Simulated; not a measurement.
# ZnCu, r2SCAN +U: a self-consistent calculation at fixed positions

Program: an electronic-structure code (development build), plane waves with its own PAW datasets. The cell is a known structure type with other elements put in, at an estimated volume. It was generated, and needn't be a real material.

## Input

Lengths are in Å, energies in eV and positions fractional. Keys for the starting density, mixing and convergence are left out.

```yaml
crystal:
  lattice:
    - [2.90761, 0.0, 0.0]
    - [0.0, 2.90761, 0.0]
    - [0.0, 0.0, 2.90761]
  atoms:
    - { symbol: Zn, position: [0.5, 0.5, 0.5] }
    - { symbol: Cu, position: [0.0, 0.0, 0.0] }
kpoints:
  mp_grid: { grid: [6, 6, 6], shift: [0.0, 0.0, 0.0] }
magnetization:
  spin_polarized: false
scf:
  occupations: { method: fermi_dirac }
  lower_state_search: "off"
hamiltonian:
  pseudopotentials: { kind: paw }
  xc: r2scan
  hubbard:
    projectors: all-electron-ortho-atomic
    sites: [{ species: Zn, l: d, u_eff: 7.15 }]
basis:
  ecutwfc: 500
```

## Result

- Free energy: -9956.9576 eV per cell, -4978.4788 eV per atom (its zero depends on the PAW datasets)
- Energy extrapolated to zero smearing: -9956.9418 eV per cell
- Valence electrons: 31
- k-points at the start of the run: 20
- Spin: not polarised

Electrons near each atom are the smooth valence density's integral over a sphere (radii in Å: Zn 1.40, Cu 1.40). The spheres may overlap, only waves up to 11 Å⁻¹ are summed, and the values aren't ionic charges.

| Atom | Electrons |
|---|---|
| Zn 1 | 11.43 |
| Cu 2 | 18.59 |

Eigenvalues of the Hubbard occupation matrices (for one spin):

- Zn 1 3d: 1.00 1.00 1.00 1.00 1.00

Long-wave Fourier components of the smooth valence density, as its integral over the cell times exp(-iG·r), in electrons:

| h k l | d, Å | Re | Im |
|---|---|---|---|
| 0 0 1 | 2.908 | 6.06 | 0.00 |
| 0 1 0 | 2.908 | 6.06 | 0.00 |
| 1 0 0 | 2.908 | 6.06 | 0.00 |
| 0 1 1 | 2.056 | 18.1 | 0.00 |
| 0 1 -1 | 2.056 | 18.1 | 0.00 |
| 1 0 1 | 2.056 | 18.1 | 0.00 |
| 1 0 -1 | 2.056 | 18.1 | 0.00 |
| 1 1 0 | 2.056 | 18.1 | 0.00 |
| 1 -1 0 | 2.056 | 18.1 | 0.00 |
| 1 1 1 | 1.679 | 4.27 | 0.00 |
| 1 1 -1 | 1.679 | 4.27 | 0.00 |
| 1 -1 1 | 1.679 | 4.27 | 0.00 |
| 1 -1 -1 | 1.679 | 4.27 | 0.00 |
| 0 0 2 | 1.454 | 13.0 | 0.00 |

This state isn't known to be the ground state.
